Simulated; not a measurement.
# Cr2AlB2, HSE06: a self-consistent calculation at fixed positions

Program: an electronic-structure code (development build), plane waves with its own PAW datasets. The cell is a known structure type with other elements put in, at an estimated volume. It was generated, and needn't be a real material.

## Input

Lengths are in Å, energies in eV and positions fractional. Keys for the starting density, mixing and convergence are left out.

```yaml
crystal:
  lattice:
    - [2.954538, 0.0, 0.0]
    - [1.477269, -5.561362, 0.0]
    - [0.0, 0.0, -2.888403]
  atoms:
    - { symbol: Cr, position: [0.14596, 0.70808, 0.0], spin: 3.0 }
    - { symbol: Cr, position: [0.85404, 0.29192, 0.0], spin: 3.0 }
    - { symbol: Al, position: [0.5, 0.0, 0.5] }
    - { symbol: B, position: [0.7068, 0.5864, 0.5] }
    - { symbol: B, position: [0.2932, 0.4136, 0.5] }
kpoints:
  mp_grid: { grid: [6, 3, 6], shift: [0, 0, 0] }
magnetization:
  spin_polarized: true
scf:
  occupations: { method: fermi_dirac }
hamiltonian:
  pseudopotentials: { kind: paw }
  xc: hse06
basis:
  ecutwfc: 420
```

## Result

- Free energy: -7603.9343 eV per cell, -1520.7869 eV per atom (its zero depends on the PAW datasets)
- Energy extrapolated to zero smearing: -7603.9121 eV per cell
- Valence electrons: 37
- k-points at the start of the run: 40
- Spin: collinear
- Total spin moment of the cell: about 3.6 μB

Electrons near each atom are the smooth valence density's integral over a sphere (radii in Å: Cr 1.40, Al 1.40, B 1.15). The spheres may overlap, only waves up to 11 Å⁻¹ are summed, and the values aren't ionic charges. The spin moments are the program's own, from other spheres that don't overlap.

| Atom | Electrons | Spin moment, μB |
|---|---|---|
| Cr 1 | 14.16 | 1.79 |
| Cr 2 | 14.16 | 1.79 |
| Al 3 | 2.62 | -0.05 |
| B 4 | 3.51 | -0.12 |
| B 5 | 3.51 | -0.12 |

Long-wave Fourier components of the smooth valence density, as its integral over the cell times exp(-iG·r), in electrons:

| h k l | d, Å | Re | Im |
|---|---|---|---|
| 0 1 0 | 5.561 | -8.63 | 0.00 |
| 0 0 1 | 2.888 | 15.3 | 0.00 |
| 1 0 0 | 2.856 | 9.93 | 0.00 |
| 1 1 0 | 2.856 | 9.93 | 0.00 |
| 0 2 0 | 2.781 | -13.9 | 0.00 |
| 0 1 1 | 2.563 | -2.77 | 0.00 |
| 0 1 -1 | 2.563 | -2.77 | 0.00 |
| 1 2 0 | 2.311 | -12.9 | 0.00 |
| 1 -1 0 | 2.311 | -12.9 | 0.00 |
| 1 0 1 | 2.031 | 8.28 | 0.00 |
| 1 0 -1 | 2.031 | 8.28 | 0.00 |
| 1 1 1 | 2.031 | 8.28 | 0.00 |
| 1 1 -1 | 2.031 | 8.28 | 0.00 |
| 0 2 1 | 2.003 | -11.7 | 0.00 |

This state isn't known to be the ground state.
